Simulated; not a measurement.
# Ge4Pt4Se4, PBE: a self-consistent calculation at fixed positions

Program: an electronic-structure code (development build), plane waves with its own PAW datasets. The cell matches entry 2106920 of the Crystallography Open Database, at 1.034 times its volume per atom.

## Input

Lengths are in Å, energies in eV and positions fractional. Keys for the starting density, mixing and convergence are left out.

```yaml
crystal:
  lattice:
    - [6.082417, 0.0, 0.0]
    - [0.0, 6.140056, 0.0]
    - [0.0, 0.0, 6.05916]
  atoms:
    - { symbol: Ge, position: [0.3833, 0.1364, 0.6168] }
    - { symbol: Ge, position: [0.6167, 0.8636, 0.1168] }
    - { symbol: Ge, position: [0.1167, 0.1364, 0.1168] }
    - { symbol: Ge, position: [0.8833, 0.8636, 0.6168] }
    - { symbol: Pt, position: [0.0086, 0.742, 0.0] }
    - { symbol: Pt, position: [0.9914, 0.258, 0.5] }
    - { symbol: Pt, position: [0.4914, 0.742, 0.5] }
    - { symbol: Pt, position: [0.5086, 0.258, 0.0] }
    - { symbol: Se, position: [0.6198, 0.3759, 0.382] }
    - { symbol: Se, position: [0.3802, 0.6241, 0.882] }
    - { symbol: Se, position: [0.8802, 0.3759, 0.882] }
    - { symbol: Se, position: [0.1198, 0.6241, 0.382] }
kpoints:
  mp_grid: { grid: [3, 3, 3], shift: [0.5, 0.5, 0.5] }
magnetization:
  spin_polarized: false
scf:
  occupations: { method: fermi_dirac }
  lower_state_search: "off"
hamiltonian:
  pseudopotentials: { kind: paw }
  xc: pbe
basis:
  ecutwfc: 420
```

## Result

- Free energy: -89154.1854 eV per cell, -7429.5155 eV per atom (its zero depends on the PAW datasets)
- Energy extrapolated to zero smearing: -89154.1809 eV per cell
- Valence electrons: 192
- k-points at the start of the run: 8
- Spin: not polarised

Electrons near each atom are the smooth valence density's integral over a sphere (radii in Å: Ge 1.40, Pt 1.40, Se 1.40). The spheres may overlap, only waves up to 11 Å⁻¹ are summed, and the values aren't ionic charges.

| Atom | Electrons |
|---|---|
| Ge 1 | 12.90 |
| Ge 2 | 12.90 |
| Ge 3 | 12.90 |
| Ge 4 | 12.90 |
| Pt 5 | 17.20 |
| Pt 6 | 17.20 |
| Pt 7 | 17.20 |
| Pt 8 | 17.20 |
| Se 9 | 15.25 |
| Se 10 | 15.25 |
| Se 11 | 15.25 |
| Se 12 | 15.25 |

Long-wave Fourier components of the smooth valence density, as its integral over the cell times exp(-iG·r), in electrons:

| h k l | d, Å | Re | Im |
|---|---|---|---|
| 0 1 0 | 6.140 | -11.1 | 0.00 |
| 1 1 0 | 4.321 | 4.89 | 0.00 |
| 1 -1 0 | 4.321 | -4.89 | 0.00 |
| 1 1 1 | 3.518 | 0.70 | 13.8 |
| 1 1 -1 | 3.518 | -0.70 | 13.8 |
| 1 -1 1 | 3.518 | -0.70 | -13.8 |
| 1 -1 -1 | 3.518 | 0.70 | -13.8 |
| 0 2 0 | 3.070 | -49.2 | 0.00 |
| 2 0 0 | 3.041 | 50.6 | 0.00 |
| 0 0 2 | 3.030 | 51.6 | 5.03 |
| 1 2 0 | 2.741 | -52.2 | 0.00 |
| 1 -2 0 | 2.741 | 52.2 | 0.00 |
| 2 1 0 | 2.725 | -1.24 | 0.00 |
| 2 -1 0 | 2.725 | -1.24 | 0.00 |

This state isn't known to be the ground state.
